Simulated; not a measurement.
# Li8Cl8, r2SCAN: a self-consistent calculation at fixed positions

Program: an electronic-structure code (development build), plane waves with its own PAW datasets. The cell is disordered. It was generated, and needn't be a real material.

## Input

Lengths are in Å, energies in eV and positions fractional. Keys for the starting density, mixing and convergence are left out.

```yaml
crystal:
  lattice:
    - [7.731661, -0.798366, -0.242382]
    - [1.442068, 6.775224, 0.654944]
    - [1.388614, 1.365258, 6.886888]
  atoms:
    - { symbol: Li, position: [0.200994, 0.911084, 0.054693] }
    - { symbol: Li, position: [0.943061, 0.280637, 0.536443] }
    - { symbol: Li, position: [0.874181, 0.678048, 0.21355] }
    - { symbol: Li, position: [0.595994, 0.512112, 0.553389] }
    - { symbol: Li, position: [0.251365, 0.335613, 0.711382] }
    - { symbol: Li, position: [0.720876, 0.548187, 0.915215] }
    - { symbol: Li, position: [0.663872, 0.230064, 0.303416] }
    - { symbol: Li, position: [0.02961, 0.305398, 0.102347] }
    - { symbol: Cl, position: [0.396462, 0.260065, 0.068929] }
    - { symbol: Cl, position: [0.969584, 0.931043, 0.413973] }
    - { symbol: Cl, position: [0.283727, 0.995238, 0.564349] }
    - { symbol: Cl, position: [0.714218, 0.10521, 0.886134] }
    - { symbol: Cl, position: [0.364319, 0.645898, 0.840887] }
    - { symbol: Cl, position: [0.499788, 0.889248, 0.280369] }
    - { symbol: Cl, position: [0.613928, 0.88877, 0.624307] }
    - { symbol: Cl, position: [0.388574, 0.544651, 0.247419] }
kpoints:
  mp_grid: { grid: [3, 3, 3], shift: [0.5, 0.0, 0.5] }
magnetization:
  spin_polarized: false
scf:
  occupations: { method: fermi_dirac }
  lower_state_search: "off"
hamiltonian:
  pseudopotentials: { kind: paw }
  xc: r2scan
basis:
  ecutwfc: 500
```

## Result

- Free energy: -10319.2875 eV per cell, -644.9555 eV per atom (its zero depends on the PAW datasets)
- Energy extrapolated to zero smearing: -10319.1645 eV per cell
- Valence electrons: 80
- k-points at the start of the run: 14
- Spin: not polarised

Electrons near each atom are the smooth valence density's integral over a sphere (radii in Å: Li 1.40, Cl 1.28). The spheres may overlap, only waves up to 11 Å⁻¹ are summed, and the values aren't ionic charges.

| Atom | Electrons |
|---|---|
| Li 1 | 2.22 |
| Li 2 | 2.33 |
| Li 3 | 2.34 |
| Li 4 | 2.32 |
| Li 5 | 2.26 |
| Li 6 | 2.29 |
| Li 7 | 2.35 |
| Li 8 | 2.35 |
| Cl 9 | 6.15 |
| Cl 10 | 6.16 |
| Cl 11 | 6.15 |
| Cl 12 | 6.13 |
| Cl 13 | 6.17 |
| Cl 14 | 6.17 |
| Cl 15 | 6.20 |
| Cl 16 | 6.19 |

Long-wave Fourier components of the smooth valence density, as its integral over the cell times exp(-iG·r), in electrons:

| h k l | d, Å | Re | Im |
|---|---|---|---|
| 1 0 0 | 7.682 | -18.3 | -3.80 |
| 0 0 1 | 6.742 | -2.16 | -4.26 |
| 0 1 0 | 6.588 | 10.0 | 2.53 |
| 0 1 1 | 5.658 | -10.3 | -5.60 |
| 1 0 1 | 5.390 | -6.44 | -2.86 |
| 1 1 0 | 5.160 | 3.84 | -0.11 |
| 1 1 1 | 4.925 | 4.15 | 7.94 |
| 1 -1 0 | 4.855 | 1.68 | 8.58 |
| 1 0 -1 | 4.796 | -2.12 | -0.71 |
| 1 -1 -1 | 4.258 | 2.22 | 3.32 |
| 0 1 -1 | 4.122 | -9.94 | -7.65 |
| 2 0 0 | 3.841 | -0.18 | 8.09 |
| 1 -1 1 | 3.684 | -6.97 | -2.54 |
| 1 1 -1 | 3.583 | -0.90 | 7.31 |

This state isn't known to be the ground state.
